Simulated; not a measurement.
# B2YHg3, RPBE: a self-consistent calculation at fixed positions

Program: an electronic-structure code (development build), plane waves with its own PAW datasets. The cell is a known structure type with other elements put in, then strained and with its atoms displaced. It was generated, and needn't be a real material.

## Input

Lengths are in Å, energies in eV and positions fractional. Keys for the starting density, mixing and convergence are left out.

```yaml
crystal:
  lattice:
    - [3.035928, 5.514832, -0.038366]
    - [3.121146, -5.564088, -0.006475]
    - [0.048875, 0.01033, -3.549843]
  atoms:
    - { symbol: B, position: [0.34617, 0.6467, 0.972069] }
    - { symbol: B, position: [0.678689, 0.336658, 0.993664] }
    - { symbol: "Y", position: [0.001199, 0.984589, 0.979627] }
    - { symbol: Hg, position: [0.48672, 0.006669, 0.484662] }
    - { symbol: Hg, position: [0.984588, 0.502594, 0.48596] }
    - { symbol: Hg, position: [0.50652, 0.523467, 0.516286] }
kpoints:
  mp_grid: { grid: [4, 4, 5], shift: [0.0, 0.5, 0.0] }
magnetization:
  spin_polarized: false
scf:
  occupations: { method: fermi_dirac }
  lower_state_search: "off"
hamiltonian:
  pseudopotentials: { kind: paw }
  xc: rpbe
basis:
  ecutwfc: 420
```

## Result

- Free energy: -45648.6510 eV per cell, -7608.1085 eV per atom (its zero depends on the PAW datasets)
- Energy extrapolated to zero smearing: -45648.6009 eV per cell
- Valence electrons: 77
- k-points at the start of the run: 40
- Spin: not polarised

Electrons near each atom are the smooth valence density's integral over a sphere (radii in Å: B 1.15, Y 1.40, Hg 1.40). The spheres may overlap, only waves up to 11 Å⁻¹ are summed, and the values aren't ionic charges.

| Atom | Electrons |
|---|---|
| B 1 | 2.39 |
| B 2 | 2.38 |
| Y 3 | 8.69 |
| Hg 4 | 18.61 |
| Hg 5 | 18.66 |
| Hg 6 | 18.69 |

Long-wave Fourier components of the smooth valence density, as its integral over the cell times exp(-iG·r), in electrons:

| h k l | d, Å | Re | Im |
|---|---|---|---|
| 1 -1 0 | 5.539 | -10.7 | -2.90 |
| 0 1 0 | 5.417 | -11.3 | 2.76 |
| 1 0 0 | 5.345 | -11.1 | 1.03 |
| 0 0 1 | 3.549 | -32.9 | -0.03 |
| 1 -2 0 | 3.189 | -4.38 | -5.48 |
| 2 -1 0 | 3.145 | -4.77 | -2.06 |
| 1 1 0 | 3.078 | -4.95 | -3.53 |
| 1 -1 1 | 2.997 | 15.7 | 5.34 |
| 0 1 1 | 2.990 | 15.4 | -2.00 |
| 1 0 1 | 2.986 | 16.2 | -1.26 |
| 1 -1 -1 | 2.980 | 16.6 | -2.85 |
| 0 1 -1 | 2.948 | 16.0 | -0.22 |
| 1 0 -1 | 2.928 | 15.7 | 0.09 |
| 2 -2 0 | 2.769 | 37.3 | 7.32 |

This state isn't known to be the ground state.
